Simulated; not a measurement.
# CH4, a composed functional: a self-consistent calculation at fixed positions

Program: an electronic-structure code (development build), plane waves with its own PAW datasets. The system is an isolated atom, molecule or cluster in a periodic box.

## Input

Lengths are in Å, energies in eV and positions fractional. Keys for the starting density, mixing and convergence are left out.

```yaml
crystal:
  lattice:
    - [11.597974, 0.0, 0.0]
    - [0.0, 11.721758, 0.0]
    - [0.0, 0.0, 11.613953]
  atoms:
    - { symbol: C, position: [0.492008793, 0.495124909, 0.520548621] }
    - { symbol: H, position: [0.449968437, 0.571310496, 0.555159798] }
    - { symbol: H, position: [0.520978044, 0.517571774, 0.432668761] }
    - { symbol: H, position: [0.433264852, 0.428689504, 0.516971162] }
    - { symbol: H, position: [0.566735148, 0.474675114, 0.567331239] }
kpoints:
  mp_grid: { grid: [1, 1, 1], shift: [0.0, 0.0, 0.0] }
magnetization:
  spin_polarized: false
scf:
  occupations: { method: fixed }
  lower_state_search: "off"
hamiltonian:
  pseudopotentials: { kind: paw }
  xc: { exchange: r2scan, correlation: pbesol }
basis:
  ecutwfc: 500
```

## Result

- Free energy: -318.4287 eV per cell, -63.6857 eV per atom (its zero depends on the PAW datasets)
- Valence electrons: 8
- k-points at the start of the run: 1
- Spin: not polarised

Electrons near each atom are the smooth valence density's integral over a sphere (radii in Å: C 1.06, H 0.66). The spheres may overlap, only waves up to 11 Å⁻¹ are summed, and the values aren't ionic charges.

| Atom | Electrons |
|---|---|
| C 1 | 4.70 |
| H 2 | 0.88 |
| H 3 | 0.86 |
| H 4 | 0.95 |
| H 5 | 0.93 |

Long-wave Fourier components of the smooth valence density, as its integral over the cell times exp(-iG·r), in electrons:

| h k l | d, Å | Re | Im |
|---|---|---|---|
| 0 1 0 | 11.722 | -7.55 | -0.16 |
| 0 0 1 | 11.614 | -7.49 | 0.93 |
| 1 0 0 | 11.598 | -7.53 | -0.37 |
| 0 1 1 | 8.250 | 7.09 | -0.69 |
| 0 1 -1 | 8.250 | 7.05 | 1.03 |
| 1 1 0 | 8.244 | 7.12 | 0.44 |
| 1 -1 0 | 8.244 | 7.11 | 0.17 |
| 1 0 1 | 8.207 | 7.11 | -0.48 |
| 1 0 -1 | 8.207 | 7.00 | 1.22 |
| 1 1 1 | 6.723 | -6.72 | 0.38 |
| 1 1 -1 | 6.723 | -6.59 | -1.29 |
| 1 -1 1 | 6.723 | -6.70 | 0.57 |
| 1 -1 -1 | 6.723 | -6.65 | -0.91 |
| 0 2 0 | 5.861 | 6.36 | 0.30 |

This state isn't known to be the ground state.
